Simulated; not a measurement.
# OsFe2As2, PBEsol: a self-consistent calculation at fixed positions

Program: an electronic-structure code (development build), plane waves with its own PAW datasets. The cell is a known structure type with other elements put in, at an estimated volume. It was generated, and needn't be a real material.

## Input

Lengths are in Å, energies in eV and positions fractional. Keys for the starting density, mixing and convergence are left out.

```yaml
crystal:
  lattice:
    - [-2.592685, 2.564426, 0.0]
    - [0.0, 2.564426, 5.715173]
    - [2.592685, 2.564426, 0.0]
  atoms:
    - { symbol: Os, position: [0.0, 0.0, 0.0] }
    - { symbol: Fe, position: [0.75, 0.5, 0.25] }
    - { symbol: Fe, position: [0.25, 0.5, 0.75] }
    - { symbol: As, position: [0.6388, 0.7224, 0.6388] }
    - { symbol: As, position: [0.3612, 0.2776, 0.3612] }
kpoints:
  mp_grid: { grid: [5, 3, 5], shift: [0.5, 0.0, 0.5] }
magnetization:
  spin_polarized: false
scf:
  occupations: { method: gaussian, width: 0.0784 }
  lower_state_search: "off"
hamiltonian:
  pseudopotentials: { kind: paw }
  xc: pbesol
basis:
  ecutwfc: 420
```

## Result

- Free energy: -29770.3191 eV per cell, -5954.0638 eV per atom (its zero depends on the PAW datasets)
- Energy extrapolated to zero smearing: -29770.3011 eV per cell
- Valence electrons: 78
- k-points at the start of the run: 24
- Spin: not polarised

Electrons near each atom are the smooth valence density's integral over a sphere (radii in Å: Os 1.40, Fe 1.40, As 1.40). The spheres may overlap, only waves up to 11 Å⁻¹ are summed, and the values aren't ionic charges.

| Atom | Electrons |
|---|---|
| Os 1 | 14.27 |
| Fe 2 | 16.58 |
| Fe 3 | 16.58 |
| As 4 | 14.66 |
| As 5 | 14.66 |

Long-wave Fourier components of the smooth valence density, as its integral over the cell times exp(-iG·r), in electrons:

| h k l | d, Å | Re | Im |
|---|---|---|---|
| 0 1 0 | 5.715 | -20.0 | 0.00 |
| 0 0 1 | 3.474 | -3.71 | 0.00 |
| 0 1 1 | 3.474 | -3.71 | 0.00 |
| 1 0 0 | 3.474 | -3.71 | 0.00 |
| 1 1 0 | 3.474 | -3.71 | 0.00 |
| 0 2 0 | 2.858 | 12.8 | 0.00 |
| 0 1 -1 | 2.634 | 23.7 | 0.00 |
| 0 2 1 | 2.634 | 23.7 | 0.00 |
| 1 2 0 | 2.634 | 23.7 | 0.00 |
| 1 -1 0 | 2.634 | 23.7 | 0.00 |
| 1 0 -1 | 2.593 | 4.73 | 0.00 |
| 1 1 1 | 2.564 | 4.64 | 0.00 |
| 1 1 -1 | 2.361 | 23.2 | 0.00 |
| 1 -1 -1 | 2.361 | 23.2 | 0.00 |

This state isn't known to be the ground state.
